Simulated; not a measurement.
# Ga3Pt5, PBE: a self-consistent calculation at fixed positions

Program: an electronic-structure code (development build), plane waves with its own PAW datasets. The cell matches entry 1523253 of the Crystallography Open Database, at 0.990 times its volume per atom.

## Input

Lengths are in Å, energies in eV and positions fractional. Keys for the starting density, mixing and convergence are left out.

```yaml
crystal:
  lattice:
    - [4.002523, 3.707978, 0.0]
    - [4.002523, -3.707978, 0.0]
    - [0.0, 0.0, -3.935241]
  atoms:
    - { symbol: Ga, position: [0.25, 0.25, 0.5] }
    - { symbol: Ga, position: [0.75, 0.75, 0.5] }
    - { symbol: Pt, position: [0.5, 0.0, 0.0] }
    - { symbol: Pt, position: [0.0, 0.5, 0.0] }
    - { symbol: Pt, position: [0.5, 0.5, 0.0] }
    - { symbol: Ga, position: [0.0, 0.0, 0.0] }
    - { symbol: Pt, position: [0.225, 0.775, 0.5] }
    - { symbol: Pt, position: [0.775, 0.225, 0.5] }
kpoints:
  mp_grid: { grid: [4, 4, 5], shift: [0.5, 0.5, 0.5] }
magnetization:
  spin_polarized: false
scf:
  occupations: { method: fermi_dirac }
  lower_state_search: "off"
hamiltonian:
  pseudopotentials: { kind: paw }
  xc: pbe
basis:
  ecutwfc: 420
```

## Result

- Free energy: -73967.9111 eV per cell, -9245.9889 eV per atom (its zero depends on the PAW datasets)
- Energy extrapolated to zero smearing: -73967.8544 eV per cell
- Valence electrons: 129
- k-points at the start of the run: 18
- Spin: not polarised

Electrons near each atom are the smooth valence density's integral over a sphere (radii in Å: Ga 1.40, Pt 1.40). The spheres may overlap, only waves up to 11 Å⁻¹ are summed, and the values aren't ionic charges.

| Atom | Electrons |
|---|---|
| Ga 1 | 12.24 |
| Ga 2 | 12.24 |
| Pt 3 | 17.19 |
| Pt 4 | 17.19 |
| Pt 5 | 17.05 |
| Ga 6 | 12.37 |
| Pt 7 | 17.19 |
| Pt 8 | 17.19 |

Long-wave Fourier components of the smooth valence density, as its integral over the cell times exp(-iG·r), in electrons:

| h k l | d, Å | Re | Im |
|---|---|---|---|
| 0 1 0 | 5.440 | 0.86 | 0.00 |
| 1 0 0 | 5.440 | 0.86 | 0.00 |
| 1 1 0 | 4.003 | 3.11 | 0.00 |
| 0 0 1 | 3.935 | 3.03 | 0.00 |
| 1 -1 0 | 3.708 | -7.03 | 0.00 |
| 0 1 1 | 3.188 | -5.74 | 0.00 |
| 0 1 -1 | 3.188 | -5.74 | 0.00 |
| 1 0 1 | 3.188 | -5.74 | 0.00 |
| 1 0 -1 | 3.188 | -5.74 | 0.00 |
| 1 1 1 | 2.806 | -4.36 | 0.00 |
| 1 1 -1 | 2.806 | -4.36 | 0.00 |
| 0 2 0 | 2.720 | 2.30 | 0.00 |
| 2 0 0 | 2.720 | 2.30 | 0.00 |
| 1 -1 1 | 2.699 | 0.26 | 0.00 |

This state isn't known to be the ground state.
